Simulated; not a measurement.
# CdCrF6, LDA: a self-consistent calculation at fixed positions

Program: an electronic-structure code (development build), plane waves with its own PAW datasets. The cell is disordered. It was generated, and needn't be a real material.

## Input

Lengths are in Å, energies in eV and positions fractional. Keys for the starting density, mixing and convergence are left out.

```yaml
crystal:
  lattice:
    - [4.915411, -0.830708, 0.396314]
    - [-0.153695, 5.114774, -0.399704]
    - [-0.104316, 0.931839, 4.431196]
  atoms:
    - { symbol: Cd, position: [0.607603, 0.251619, 0.335612] }
    - { symbol: Cr, position: [0.076847, 0.45206, 0.801076] }
    - { symbol: F, position: [0.915645, 0.882152, 0.924432] }
    - { symbol: F, position: [0.357418, 0.079136, 0.866398] }
    - { symbol: F, position: [0.922067, 0.73024, 0.343867] }
    - { symbol: F, position: [0.523851, 0.729753, 0.375386] }
    - { symbol: F, position: [0.5403, 0.787644, 0.797291] }
    - { symbol: F, position: [0.077288, 0.105442, 0.385786] }
kpoints:
  mp_grid: { grid: [4, 4, 4], shift: [0.5, 0.5, 0.0] }
magnetization:
  spin_polarized: false
scf:
  occupations: { method: fermi_dirac }
hamiltonian:
  pseudopotentials: { kind: paw }
  xc: lda
basis:
  ecutwfc: 420
```

## Result

- Free energy: -16186.3179 eV per cell, -2023.2897 eV per atom (its zero depends on the PAW datasets)
- Energy extrapolated to zero smearing: -16186.0476 eV per cell
- Valence electrons: 76
- k-points at the start of the run: 32
- Spin: not polarised

Electrons near each atom are the smooth valence density's integral over a sphere (radii in Å: Cd 1.40, Cr 1.40, F 0.96). The spheres may overlap, only waves up to 11 Å⁻¹ are summed, and the values aren't ionic charges.

| Atom | Electrons |
|---|---|
| Cd 1 | 18.28 |
| Cr 2 | 12.28 |
| F 3 | 6.46 |
| F 4 | 6.50 |
| F 5 | 6.47 |
| F 6 | 6.50 |
| F 7 | 6.44 |
| F 8 | 6.51 |

Long-wave Fourier components of the smooth valence density, as its integral over the cell times exp(-iG·r), in electrons:

| h k l | d, Å | Re | Im |
|---|---|---|---|
| 0 1 0 | 4.981 | 4.20 | -3.92 |
| 1 0 0 | 4.893 | -2.58 | 5.86 |
| 0 0 1 | 4.486 | -5.94 | -3.69 |
| 1 -1 0 | 3.916 | -2.24 | -4.65 |
| 0 1 1 | 3.586 | -6.23 | 1.50 |
| 1 0 1 | 3.389 | 19.9 | 2.56 |
| 1 0 -1 | 3.230 | -7.42 | -14.4 |
| 1 1 0 | 3.179 | -7.66 | 4.48 |
| 0 1 -1 | 3.128 | 9.91 | 8.39 |
| 1 -1 -1 | 3.056 | 16.0 | 6.22 |
| 1 -1 1 | 2.854 | -15.1 | -0.51 |
| 1 1 1 | 2.752 | -2.07 | -17.0 |
| 0 2 0 | 2.490 | -14.2 | 0.58 |
| 1 1 -1 | 2.460 | -14.9 | 19.4 |

This state isn't known to be the ground state.
